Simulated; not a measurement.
# Cu2Se2, PBE +U: a self-consistent calculation at fixed positions

Program: an electronic-structure code (development build), plane waves with its own PAW datasets. The cell is a known structure type with other elements put in, at an estimated volume. It was generated, and needn't be a real material.

## Input

Lengths are in Å, energies in eV and positions fractional. Keys for the starting density, mixing and convergence are left out.

```yaml
crystal:
  lattice:
    - [5.38735245, 2.69367623, 2.69367623]
    - [2.69367623, 5.38735245, 2.69367623]
    - [2.69367623, 2.69367623, 5.38735245]
  atoms:
    - { symbol: Cu, position: [0.0, 0.0, 0.0], spin: 1.0 }
    - { symbol: Cu, position: [0.5, 0.5, 0.5], spin: 1.0 }
    - { symbol: Se, position: [0.25, 0.25, 0.25] }
    - { symbol: Se, position: [0.75, 0.75, 0.75] }
kpoints:
  mp_grid: { grid: [6, 6, 6], shift: [0.5, 0.5, 0.5] }
magnetization:
  spin_polarized: true
scf:
  occupations: { method: gaussian, width: 0.0828 }
hamiltonian:
  pseudopotentials: { kind: paw }
  xc: pbe
  hubbard:
    projectors: all-electron-ortho-atomic
    sites: [{ species: Cu, l: d, u_eff: 2.72 }]
basis:
  ecutwfc: 420
```

## Result

- Free energy: -24187.6610 eV per cell, -6046.9152 eV per atom (its zero depends on the PAW datasets)
- Energy extrapolated to zero smearing: -24187.6567 eV per cell
- Valence electrons: 70
- k-points at the start of the run: 28
- Spin: collinear, with every site's spin moment under 0.01 μB

Electrons near each atom are the smooth valence density's integral over a sphere (radii in Å: Cu 1.40, Se 1.40). The spheres may overlap, only waves up to 11 Å⁻¹ are summed, and the values aren't ionic charges.

| Atom | Electrons |
|---|---|
| Cu 1 | 18.32 |
| Cu 2 | 18.32 |
| Se 3 | 14.94 |
| Se 4 | 14.94 |

Long-wave Fourier components of the smooth valence density, as the integral over the cell of the density times exp(-iG·r), in electrons:

| h k l | d, Å | Re | Im |
|---|---|---|---|
| 2 2 2 | 3.110 | 7.34 | 0.00 |
| 0 1 1 | 3.110 | 7.40 | 0.00 |
| 1 0 1 | 3.110 | 7.40 | 0.00 |
| 1 1 0 | 3.110 | 7.40 | 0.00 |
| 1 1 2 | 2.694 | 47.7 | 0.00 |
| 1 2 1 | 2.694 | 47.7 | 0.00 |
| 2 1 1 | 2.694 | 47.7 | 0.00 |
| 2 3 3 | 1.905 | 36.8 | 0.00 |
| 3 3 2 | 1.905 | 36.8 | 0.00 |
| 3 2 3 | 1.905 | 36.8 | 0.00 |
| 1 0 -1 | 1.905 | 36.7 | 0.00 |
| 1 -1 0 | 1.905 | 36.7 | 0.00 |
| 0 1 -1 | 1.905 | 36.7 | 0.00 |
| 3 4 3 | 1.624 | 6.52 | 0.00 |

This state isn't known to be the ground state.
